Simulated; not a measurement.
# C2NH5, PBEsol: a self-consistent calculation at fixed positions

Program: an electronic-structure code (development build), plane waves with its own PAW datasets. The system is an isolated atom, molecule or cluster in a periodic box.

## Input

Lengths are in Å, energies in eV and positions fractional. Keys for the starting density, mixing and convergence are left out.

```yaml
crystal:
  lattice:
    - [10.21256, 0.0, 0.0]
    - [0.0, 10.078544, 0.0]
    - [0.0, 0.0, 10.627161]
  atoms:
    - { symbol: C, position: [0.487599094, 0.557082854, 0.465724657] }
    - { symbol: C, position: [0.547950275, 0.566712617, 0.568416818] }
    - { symbol: "N", position: [0.380338466, 0.459277776, 0.451490193] }
    - { symbol: H, position: [0.516666411, 0.6179686, 0.381857874] }
    - { symbol: H, position: [0.630947403, 0.626040046, 0.579056315] }
    - { symbol: H, position: [0.523052187, 0.511325791, 0.645345352] }
    - { symbol: H, position: [0.369052597, 0.449343383, 0.354654648] }
    - { symbol: H, position: [0.419867143, 0.373959954, 0.482681674] }
kpoints:
  mp_grid: { grid: [1, 1, 1], shift: [0.0, 0.0, 0.0] }
magnetization:
  spin_polarized: false
scf:
  occupations: { method: fixed }
  lower_state_search: "off"
hamiltonian:
  pseudopotentials: { kind: paw }
  xc: pbesol
basis:
  ecutwfc: 420
```

## Result

- Free energy: -949.8331 eV per cell, -118.7291 eV per atom (its zero depends on the PAW datasets)
- Valence electrons: 18
- k-points at the start of the run: 1
- Spin: not polarised

Electrons near each atom are the smooth valence density's integral over a sphere (radii in Å: C 1.06, N 1.02, H 0.66). The spheres may overlap, only waves up to 11 Å⁻¹ are summed, and the values aren't ionic charges.

| Atom | Electrons |
|---|---|
| C 1 | 4.77 |
| C 2 | 4.90 |
| N 3 | 5.40 |
| H 4 | 0.83 |
| H 5 | 0.92 |
| H 6 | 0.95 |
| H 7 | 0.92 |
| H 8 | 0.98 |

Long-wave Fourier components of the smooth valence density, as its integral over the cell times exp(-iG·r), in electrons:

| h k l | d, Å | Re | Im |
|---|---|---|---|
| 0 0 1 | 10.627 | -15.6 | -0.86 |
| 1 0 0 | 10.213 | -14.9 | -2.73 |
| 0 1 0 | 10.079 | -15.7 | 2.16 |
| 1 0 1 | 7.364 | 10.6 | 2.96 |
| 1 0 -1 | 7.364 | 15.3 | 2.08 |
| 0 1 1 | 7.313 | 12.6 | -0.98 |
| 0 1 -1 | 7.313 | 14.6 | -2.59 |
| 1 1 0 | 7.173 | 10.8 | 0.38 |
| 1 -1 0 | 7.173 | 15.1 | 4.94 |
| 1 1 1 | 5.946 | -6.65 | -0.88 |
| 1 1 -1 | 5.946 | -12.1 | -0.19 |
| 1 -1 1 | 5.946 | -11.7 | -4.76 |
| 1 -1 -1 | 5.946 | -14.5 | -3.93 |
| 0 0 2 | 5.314 | 10.0 | 1.58 |

This state isn't known to be the ground state.
